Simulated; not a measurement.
# Eu6Sb8, PBE +U: a self-consistent calculation at fixed positions

Program: an electronic-structure code (development build), plane waves with its own PAW datasets. The cell is a known structure type with other elements put in, at an estimated volume. It was generated, and needn't be a real material.

## Input

Lengths are in Å, energies in eV and positions fractional. Keys for the starting density, mixing and convergence are left out.

```yaml
crystal:
  lattice:
    - [0.0, 9.214359, 3.094644]
    - [0.0, 0.0, 6.189288]
    - [7.577509, 0.0, -3.094644]
  atoms:
    - { symbol: Eu, position: [0.16458, 0.15907, 0.49624], spin: 7.0 }
    - { symbol: Eu, position: [0.83542, 0.82741, 0.50376], spin: -7.0 }
    - { symbol: Eu, position: [0.66458, 0.91283, 0.00376], spin: -7.0 }
    - { symbol: Eu, position: [0.33542, 0.57365, 0.99624], spin: -7.0 }
    - { symbol: Sb, position: [0.9998, 0.8393, 0.1652] }
    - { symbol: Sb, position: [0.0002, 0.6739, 0.8348] }
    - { symbol: Sb, position: [0.4998, 0.9241, 0.3348] }
    - { symbol: Sb, position: [0.5002, 0.0891, 0.6652] }
    - { symbol: Sb, position: [0.8456, 0.425, 0.6798] }
    - { symbol: Sb, position: [0.1544, 0.5908, 0.3202] }
    - { symbol: Sb, position: [0.3456, 0.9952, 0.8202] }
    - { symbol: Sb, position: [0.6544, 0.5206, 0.1798] }
    - { symbol: Eu, position: [0.0, 0.25, 0.0], spin: 7.0 }
    - { symbol: Eu, position: [0.5, 0.5, 0.5], spin: -7.0 }
kpoints:
  mp_grid: { grid: [2, 4, 3], shift: [0.5, 0.5, 0.0] }
magnetization:
  spin_polarized: true
scf:
  occupations: { method: fermi_dirac }
hamiltonian:
  pseudopotentials: { kind: paw }
  xc: pbe
  hubbard:
    sites: [{ species: Eu, l: f, u_eff: 7.0 }]
    projectors: all-electron-ortho-atomic
basis:
  ecutwfc: 420
```

## Result

- Free energy: -104478.5213 eV per cell, -7462.7515 eV per atom (its zero depends on the PAW datasets)
- Energy extrapolated to zero smearing: -104478.5061 eV per cell
- Valence electrons: 222
- k-points at the start of the run: 12
- Spin: collinear

Electrons near each atom are the smooth valence density's integral over a sphere (radii in Å: Eu 1.40, Sb 1.40). The spheres may overlap, only waves up to 11 Å⁻¹ are summed, and the values aren't ionic charges. The spin moments are the program's own, from other spheres that don't overlap.

| Atom | Electrons | Spin moment, μB |
|---|---|---|
| Eu 1 | 14.89 | 6.96 |
| Eu 2 | 14.89 | -6.95 |
| Eu 3 | 14.89 | -6.95 |
| Eu 4 | 14.89 | -6.94 |
| Sb 5 | 13.55 | 0.00 |
| Sb 6 | 13.55 | 0.00 |
| Sb 7 | 13.55 | 0.01 |
| Sb 8 | 13.55 | 0.01 |
| Sb 9 | 13.42 | 0.01 |
| Sb 10 | 13.43 | 0.00 |
| Sb 11 | 13.42 | 0.01 |
| Sb 12 | 13.43 | 0.02 |
| Eu 13 | 14.89 | 6.95 |
| Eu 14 | 14.89 | -6.94 |

Long-wave Fourier components of the smooth valence density, as its integral over the cell times exp(-iG·r), in electrons:

| h k l | d, Å | Re | Im |
|---|---|---|---|
| 1 0 1 | 5.853 | 12.8 | 0.00 |
| 1 0 -1 | 5.853 | 12.8 | 0.00 |
| 0 1 0 | 5.471 | 0.43 | 24.0 |
| 0 1 -1 | 5.471 | -24.0 | 0.43 |
| 1 1 0 | 5.471 | -24.0 | 0.42 |
| 1 1 -1 | 5.471 | 0.43 | 24.0 |
| 2 0 0 | 4.607 | 30.9 | 0.00 |
| 1 -1 0 | 4.190 | 0.18 | -2.72 |
| 1 -1 1 | 4.190 | 2.72 | 0.18 |
| 2 1 0 | 4.190 | 2.72 | -0.17 |
| 2 1 -1 | 4.190 | 0.17 | 2.72 |
| 2 0 1 | 3.937 | -37.3 | 0.00 |
| 2 0 -1 | 3.937 | 37.3 | 0.00 |
| 0 1 1 | 3.828 | 17.0 | 17.8 |

This state isn't known to be the ground state.
